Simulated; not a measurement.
# Sb4Cu2Pr2Au3Cd3Ce3, RPBE: a self-consistent calculation at fixed positions

Program: an electronic-structure code (development build), plane waves with its own PAW datasets. The cell is a stack of two films. It was generated, and needn't be a real material.

## Input

Lengths are in Å, energies in eV and positions fractional. Keys for the starting density, mixing and convergence are left out.

```yaml
crystal:
  lattice:
    - [4.146454, -0.016102, 0.001984]
    - [-0.034468, 8.87758, -0.047826]
    - [0.005554, -0.062564, 11.648487]
  atoms:
    - { symbol: Sb, position: [0.03394, 0.72384, 0.124772] }
    - { symbol: Sb, position: [0.505929, 0.405895, 0.309196] }
    - { symbol: Cu, position: [0.065719, 0.059738, 0.342681] }
    - { symbol: Cu, position: [0.549506, 0.065457, 0.092677] }
    - { symbol: Pr, position: [0.076636, 0.35472, 0.116358] }
    - { symbol: Pr, position: [0.579396, 0.818124, 0.340748] }
    - { symbol: Sb, position: [0.036134, 0.585677, 0.34449] }
    - { symbol: Sb, position: [0.547894, 0.627501, 0.098833] }
    - { symbol: Au, position: [0.378532, 0.934846, 0.902218] }
    - { symbol: Cd, position: [0.82242, 0.659166, 0.926902] }
    - { symbol: Cd, position: [0.805911, 0.559821, 0.524086] }
    - { symbol: Cd, position: [0.857233, 0.061352, 0.776063] }
    - { symbol: Au, position: [0.805387, 0.420932, 0.713463] }
    - { symbol: Au, position: [0.894907, 0.943, 0.546525] }
    - { symbol: Ce, position: [0.414537, 0.327567, 0.882147] }
    - { symbol: Ce, position: [0.38172, 0.718711, 0.662567] }
    - { symbol: Ce, position: [0.334058, 0.230181, 0.577196] }
kpoints:
  mp_grid: { grid: [4, 2, 2], shift: [0.0, 0.0, 0.0] }
magnetization:
  spin_polarized: false
scf:
  occupations: { method: fermi_dirac }
  lower_state_search: "off"
hamiltonian:
  pseudopotentials: { kind: paw }
  xc: rpbe
basis:
  ecutwfc: 420
```

## Result

- Free energy: -137146.1517 eV per cell, -8067.4207 eV per atom (its zero depends on the PAW datasets)
- Energy extrapolated to zero smearing: -137145.2739 eV per cell
- Valence electrons: 277
- k-points at the start of the run: 12
- Spin: not polarised

Electrons near each atom are the smooth valence density's integral over a sphere (radii in Å: Sb 1.40, Cu 1.40, Pr 1.40, Au 1.40, Cd 1.40, Ce 1.40). The spheres may overlap, only waves up to 11 Å⁻¹ are summed, and the values aren't ionic charges.

| Atom | Electrons |
|---|---|
| Sb 1 | 13.96 |
| Sb 2 | 13.34 |
| Cu 3 | 18.22 |
| Cu 4 | 18.16 |
| Pr 5 | 10.59 |
| Pr 6 | 10.59 |
| Sb 7 | 13.71 |
| Sb 8 | 14.09 |
| Au 9 | 17.81 |
| Cd 10 | 19.09 |
| Cd 11 | 19.28 |
| Cd 12 | 18.77 |
| Au 13 | 18.01 |
| Au 14 | 17.88 |
| Ce 15 | 9.43 |
| Ce 16 | 9.31 |
| Ce 17 | 9.27 |

Long-wave Fourier components of the smooth valence density, as its integral over the cell times exp(-iG·r), in electrons:

| h k l | d, Å | Re | Im |
|---|---|---|---|
| 0 0 1 | 11.648 | 3.59 | -1.33 |
| 0 1 0 | 8.877 | -2.41 | 21.6 |
| 0 1 -1 | 7.097 | -3.45 | -2.38 |
| 0 1 1 | 7.024 | 16.9 | 15.8 |
| 0 0 2 | 5.824 | 4.15 | 2.06 |
| 0 1 -2 | 4.894 | 3.77 | 12.6 |
| 0 1 2 | 4.846 | -1.53 | 40.0 |
| 0 2 0 | 4.439 | 43.1 | -26.0 |
| 0 2 -1 | 4.162 | -5.72 | -15.8 |
| 1 0 0 | 4.146 | 13.3 | 37.7 |
| 0 2 1 | 4.133 | -37.1 | -6.59 |
| 1 0 1 | 3.907 | -56.6 | -6.18 |
| 1 0 -1 | 3.905 | -6.62 | -12.4 |
| 0 0 3 | 3.883 | 5.23 | -7.11 |

This state isn't known to be the ground state.
